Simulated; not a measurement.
# Pd3Sc, r2SCAN with spin-orbit coupling: a self-consistent calculation at fixed positions

Program: an electronic-structure code (development build), plane waves with its own PAW datasets. The cell is strained, with displaced atoms. It was generated, and needn't be a real material.

## Input

Lengths are in Å, energies in eV and positions fractional. Keys for the starting density, mixing and convergence are left out.

```yaml
crystal:
  lattice:
    - [3.901291, -0.054439, -0.082125]
    - [-0.054439, 4.117761, -0.033441]
    - [-0.082125, -0.033441, 3.928365]
  atoms:
    - { symbol: Pd, position: [0.952641, 0.55245, 0.542201], spin: 1, spin_axis: [-0.0209, -0.00851, 0.99975] }
    - { symbol: Pd, position: [0.514134, 0.043382, 0.515932], spin: 1, spin_axis: [-0.0209, -0.00851, 0.99975] }
    - { symbol: Pd, position: [0.486948, 0.57888, 0.945559], spin: 1, spin_axis: [-0.0209, -0.00851, 0.99975] }
    - { symbol: Sc, position: [0.958349, 0.024078, 0.019105] }
kpoints:
  mp_grid: { grid: [5, 5, 5], shift: [0.0, 0.5, 0.0] }
magnetization:
  noncollinear: true
  spin_orbit: true
scf:
  occupations: { method: fermi_dirac }
hamiltonian:
  pseudopotentials: { kind: paw_fr }
  xc: r2scan
basis:
  ecutwfc: 500
```

## Result

- Free energy: -23077.9247 eV per cell, -5769.4812 eV per atom (its zero depends on the PAW datasets)
- Energy extrapolated to zero smearing: -23077.8901 eV per cell
- Valence electrons: 65
- k-points at the start of the run: 125
- Spin: spinor wavefunctions, with every site's spin moment under 0.01 μB

Electrons near each atom are the smooth valence density's integral over a sphere (radii in Å: Pd 1.40, Sc 1.40). The spheres may overlap, only waves up to 11 Å⁻¹ are summed, and the values aren't ionic charges.

| Atom | Electrons |
|---|---|
| Pd 1 | 17.54 |
| Pd 2 | 17.51 |
| Pd 3 | 17.56 |
| Sc 4 | 9.72 |

Long-wave Fourier components of the smooth valence density, as its integral over the cell times exp(-iG·r), in electrons:

| h k l | d, Å | Re | Im |
|---|---|---|---|
| 0 1 0 | 4.116 | -4.46 | 6.37 |
| 0 0 1 | 3.925 | -6.52 | 8.75 |
| 1 0 0 | 3.898 | -6.98 | 6.15 |
| 1 -1 0 | 2.870 | -5.23 | -0.07 |
| 0 1 -1 | 2.866 | -1.35 | 9.39 |
| 1 0 -1 | 2.826 | -3.50 | -0.73 |
| 0 1 1 | 2.816 | -6.36 | -2.01 |
| 1 1 0 | 2.792 | -5.36 | 0.53 |
| 1 0 1 | 2.709 | -4.29 | -5.89 |
| 1 -1 -1 | 2.338 | 27.6 | 14.3 |
| 1 1 -1 | 2.322 | 28.9 | -5.35 |
| 1 -1 1 | 2.296 | 27.3 | 12.4 |
| 1 1 1 | 2.231 | 29.1 | -7.05 |
| 0 2 0 | 2.058 | 21.0 | -16.5 |

This state isn't known to be the ground state.
